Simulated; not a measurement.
# Th2TeN2, r2SCAN: a self-consistent calculation at fixed positions

Program: an electronic-structure code (development build), plane waves with its own PAW datasets. The cell is strained, with displaced atoms. It was generated, and needn't be a real material.

## Input

Lengths are in Å, energies in eV and positions fractional. Keys for the starting density, mixing and convergence are left out.

```yaml
crystal:
  lattice:
    - [-0.040635, 4.158151, -0.021854]
    - [4.188284, -0.040635, 0.08553]
    - [1.93788, 2.093493, -6.387063]
  atoms:
    - { symbol: Th, position: [0.340602, 0.345353, 0.308359] }
    - { symbol: Th, position: [0.658729, 0.656123, 0.692273] }
    - { symbol: Te, position: [0.029163, 0.015522, 0.98736] }
    - { symbol: "N", position: [0.265532, 0.766634, 0.487046] }
    - { symbol: "N", position: [0.741071, 0.269078, 0.513764] }
kpoints:
  mp_grid: { grid: [5, 5, 3], shift: [0.0, 0.5, 0.0] }
magnetization:
  spin_polarized: false
scf:
  occupations: { method: fermi_dirac, width: 0.0174 }
  lower_state_search: "off"
hamiltonian:
  pseudopotentials: { kind: paw }
  xc: r2scan
basis:
  ecutwfc: 500
```

## Result

- Free energy: -34263.3307 eV per cell, -6852.6661 eV per atom (its zero depends on the PAW datasets)
- Energy extrapolated to zero smearing: -34263.3307 eV per cell
- Valence electrons: 50
- k-points at the start of the run: 38
- Spin: not polarised

Electrons near each atom are the smooth valence density's integral over a sphere (radii in Å: Th 1.40, Te 1.40, N 1.02). The spheres may overlap, only waves up to 11 Å⁻¹ are summed, and the values aren't ionic charges.

| Atom | Electrons |
|---|---|
| Th 1 | 8.55 |
| Th 2 | 8.59 |
| Te 3 | 14.23 |
| N 4 | 4.92 |
| N 5 | 4.94 |

Long-wave Fourier components of the smooth valence density, as its integral over the cell times exp(-iG·r), in electrons:

| h k l | d, Å | Re | Im |
|---|---|---|---|
| 0 0 1 | 6.415 | -2.02 | 1.16 |
| 0 1 0 | 4.028 | 4.85 | -1.10 |
| 1 0 1 | 3.967 | 4.46 | -1.23 |
| 1 0 0 | 3.943 | 4.38 | -2.12 |
| 0 1 1 | 3.931 | 5.62 | -0.28 |
| 0 0 2 | 3.207 | 10.8 | 1.58 |
| 0 1 -1 | 3.055 | 16.7 | -1.63 |
| 1 0 2 | 2.996 | 17.5 | -0.28 |
| 1 -1 0 | 2.978 | 9.83 | -1.40 |
| 1 0 -1 | 2.966 | 17.5 | -2.42 |
| 0 1 2 | 2.931 | 15.1 | 0.64 |
| 1 1 1 | 2.922 | 9.34 | -0.91 |
| 1 -1 1 | 2.740 | 13.0 | 0.54 |
| 1 1 0 | 2.681 | 12.1 | -3.19 |

This state isn't known to be the ground state.
